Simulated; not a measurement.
# RbF, PBE: a self-consistent calculation at fixed positions

Program: an electronic-structure code (development build), plane waves with its own PAW datasets. The cell is a known structure type with other elements put in, at an estimated volume. It was generated, and needn't be a real material.

## Input

Lengths are in Å, energies in eV and positions fractional. Keys for the starting density, mixing and convergence are left out.

```yaml
crystal:
  lattice:
    - [0.0, 2.767318, 2.767318]
    - [2.767318, 0.0, 2.767318]
    - [2.767318, 2.767318, 0.0]
  atoms:
    - { symbol: Rb, position: [0.0, 0.0, 0.0] }
    - { symbol: F, position: [0.5, 0.5, 0.5] }
kpoints:
  mp_grid: { grid: [6, 6, 6], shift: [0.0, 0.0, 0.0] }
magnetization:
  spin_polarized: false
scf:
  occupations: { method: tetrahedron }
  lower_state_search: "off"
hamiltonian:
  pseudopotentials: { kind: paw }
  xc: pbe
basis:
  ecutwfc: 420
```

## Result

- Free energy: -4078.1938 eV per cell, -2039.0969 eV per atom (its zero depends on the PAW datasets)
- Valence electrons: 16
- k-points at the start of the run: 16
- Spin: not polarised

Electrons near each atom are the smooth valence density's integral over a sphere (radii in Å: Rb 1.40, F 0.96). The spheres may overlap, only waves up to 11 Å⁻¹ are summed, and the values aren't ionic charges.

| Atom | Electrons |
|---|---|
| Rb 1 | 7.50 |
| F 2 | 6.69 |

Long-wave Fourier components of the smooth valence density, as its integral over the cell times exp(-iG·r), in electrons:

| h k l | d, Å | Re | Im |
|---|---|---|---|
| 0 0 1 | 3.195 | -1.24 | 0.00 |
| 0 1 0 | 3.195 | -1.24 | 0.00 |
| 1 0 0 | 3.195 | -1.24 | 0.00 |
| 1 1 1 | 3.195 | -1.24 | 0.00 |
| 0 1 1 | 2.767 | 9.10 | 0.00 |
| 1 0 1 | 2.767 | 9.10 | 0.00 |
| 1 1 0 | 2.767 | 9.10 | 0.00 |
| 0 1 -1 | 1.957 | 5.58 | 0.00 |
| 1 0 -1 | 1.957 | 5.58 | 0.00 |
| 1 1 2 | 1.957 | 5.58 | 0.00 |
| 1 2 1 | 1.957 | 5.58 | 0.00 |
| 1 -1 0 | 1.957 | 5.58 | 0.00 |
| 2 1 1 | 1.957 | 5.58 | 0.00 |
| 0 1 2 | 1.669 | -2.23 | 0.00 |

This state isn't known to be the ground state.
